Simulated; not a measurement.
# Ba2O6NH3, a composed functional: a self-consistent calculation at fixed positions

Program: an electronic-structure code (development build), plane waves with its own PAW datasets. The cell is strained, with displaced atoms. It was generated, and needn't be a real material.

## Input

Lengths are in Å, energies in eV and positions fractional. Keys for the starting density, mixing and convergence are left out.

```yaml
crystal:
  lattice:
    - [3.414513, 6.161745, -0.128273]
    - [-3.565399, 6.248858, -0.101737]
    - [-0.01461, -0.073115, 3.973285]
  atoms:
    - { symbol: Ba, position: [0.328996, 0.334623, 0.995315] }
    - { symbol: Ba, position: [0.659237, 0.671832, 0.005982] }
    - { symbol: O, position: [0.178981, 0.000447, 0.000283] }
    - { symbol: O, position: [0.997502, 0.822421, 0.997127] }
    - { symbol: O, position: [0.820407, 0.182458, 0.999991] }
    - { symbol: "N", position: [0.004192, 0.000818, 0.007184] }
    - { symbol: O, position: [0.446933, 0.552435, 0.498647] }
    - { symbol: O, position: [0.55418, 0.005756, 0.513569] }
    - { symbol: O, position: [0.003516, 0.443189, 0.483872] }
    - { symbol: H, position: [0.310857, 0.689501, 0.510817] }
    - { symbol: H, position: [0.692414, 0.996603, 0.492424] }
    - { symbol: H, position: [0.99452, 0.311294, 0.4931] }
kpoints:
  mp_grid: { grid: [3, 3, 5], shift: [0.5, 0.5, 0.0] }
magnetization:
  spin_polarized: false
scf:
  occupations: { method: gaussian, width: 0.0352 }
  lower_state_search: "off"
hamiltonian:
  pseudopotentials: { kind: paw }
  xc:
    exchange: { pbe: { weight: 1.0, kappa: 0.461, mu: 0.2508 } }
    correlation: { pbe: { weight: 1.0, beta: 0.0778 } }
basis:
  ecutwfc: 420
```

## Result

- Free energy: -15751.3048 eV per cell, -1312.6087 eV per atom (its zero depends on the PAW datasets)
- Energy extrapolated to zero smearing: -15751.3048 eV per cell
- Valence electrons: 64
- k-points at the start of the run: 23
- Spin: not polarised

Electrons near each atom are the smooth valence density's integral over a sphere (radii in Å: Ba 1.40, O 0.95, N 1.02, H 0.66). The spheres may overlap, only waves up to 11 Å⁻¹ are summed, and the values aren't ionic charges.

| Atom | Electrons |
|---|---|
| Ba 1 | 7.33 |
| Ba 2 | 7.32 |
| O 3 | 6.00 |
| O 4 | 5.84 |
| O 5 | 5.91 |
| N 6 | 6.55 |
| O 7 | 5.79 |
| O 8 | 5.80 |
| O 9 | 5.77 |
| H 10 | 1.09 |
| H 11 | 1.11 |
| H 12 | 1.01 |

Long-wave Fourier components of the smooth valence density, as its integral over the cell times exp(-iG·r), in electrons:

| h k l | d, Å | Re | Im |
|---|---|---|---|
| 1 1 0 | 6.201 | 2.38 | -0.06 |
| 0 1 0 | 6.147 | 2.48 | -0.31 |
| 1 0 0 | 6.018 | 2.26 | -0.32 |
| 0 0 1 | 3.971 | 11.4 | -0.27 |
| 1 2 0 | 3.596 | 6.91 | 3.23 |
| 2 1 0 | 3.518 | 6.65 | -2.76 |
| 1 -1 0 | 3.489 | 6.80 | 3.46 |
| 1 1 -1 | 3.402 | 12.6 | -0.45 |
| 1 0 -1 | 3.353 | 11.9 | 0.81 |
| 0 1 -1 | 3.353 | 12.1 | -0.52 |
| 0 1 1 | 3.319 | 12.0 | 1.04 |
| 1 1 1 | 3.289 | 11.2 | -0.44 |
| 1 0 1 | 3.277 | 12.0 | -1.00 |
| 2 2 0 | 3.100 | 9.52 | -0.76 |

This state isn't known to be the ground state.
